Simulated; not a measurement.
# BSb, RPBE: a self-consistent calculation at fixed positions

Program: an electronic-structure code (development build), plane waves with its own PAW datasets. The cell is a known structure type with other elements put in, then strained and with its atoms displaced. It was generated, and needn't be a real material.

## Input

Lengths are in Å, energies in eV and positions fractional. Keys for the starting density, mixing and convergence are left out.

```yaml
crystal:
  lattice:
    - [-0.001255, 2.771128, 2.772466]
    - [2.771515, -0.000301, 2.771511]
    - [2.772976, 2.771635, -0.001762]
  atoms:
    - { symbol: B, position: [0.981456, 0.054826, 0.994837] }
    - { symbol: Sb, position: [0.241703, 0.282393, 0.254985] }
kpoints:
  mp_grid: { grid: [6, 6, 6], shift: [0.0, 0.0, 0.0] }
magnetization:
  spin_polarized: false
scf:
  occupations: { method: fermi_dirac }
  lower_state_search: "off"
hamiltonian:
  pseudopotentials: { kind: paw }
  xc: rpbe
basis:
  ecutwfc: 420
```

## Result

- Free energy: -6649.2781 eV per cell, -3324.6391 eV per atom (its zero depends on the PAW datasets)
- Energy extrapolated to zero smearing: -6649.2774 eV per cell
- Valence electrons: 18
- k-points at the start of the run: 112
- Spin: not polarised

Electrons near each atom are the smooth valence density's integral over a sphere (radii in Å: B 1.15, Sb 1.40). The spheres may overlap, only waves up to 11 Å⁻¹ are summed, and the values aren't ionic charges.

| Atom | Electrons |
|---|---|
| B 1 | 2.56 |
| Sb 2 | 13.15 |

Long-wave Fourier components of the smooth valence density, as the integral over the cell of the density times exp(-iG·r), in electrons:

| h k l | d, Å | Re | Im |
|---|---|---|---|
| 0 0 1 | 3.203 | 1.27 | -9.28 |
| 1 0 0 | 3.202 | 2.04 | -9.14 |
| 0 1 0 | 3.200 | -0.43 | -9.64 |
| 1 1 1 | 3.200 | 3.22 | 8.86 |
| 0 1 1 | 2.773 | -6.95 | 1.58 |
| 1 1 0 | 2.773 | -7.06 | 0.99 |
| 1 0 1 | 2.772 | -7.13 | -0.01 |
| 1 0 -1 | 1.962 | 6.05 | 0.51 |
| 0 1 -1 | 1.960 | 5.98 | -1.12 |
| 1 1 2 | 1.960 | 5.93 | -1.27 |
| 1 -1 0 | 1.960 | 5.86 | 1.61 |
| 2 1 1 | 1.960 | 6.02 | -0.77 |
| 1 2 1 | 1.960 | 5.61 | -2.35 |
| 1 1 -1 | 1.673 | -0.48 | -4.59 |

This state isn't known to be the ground state.
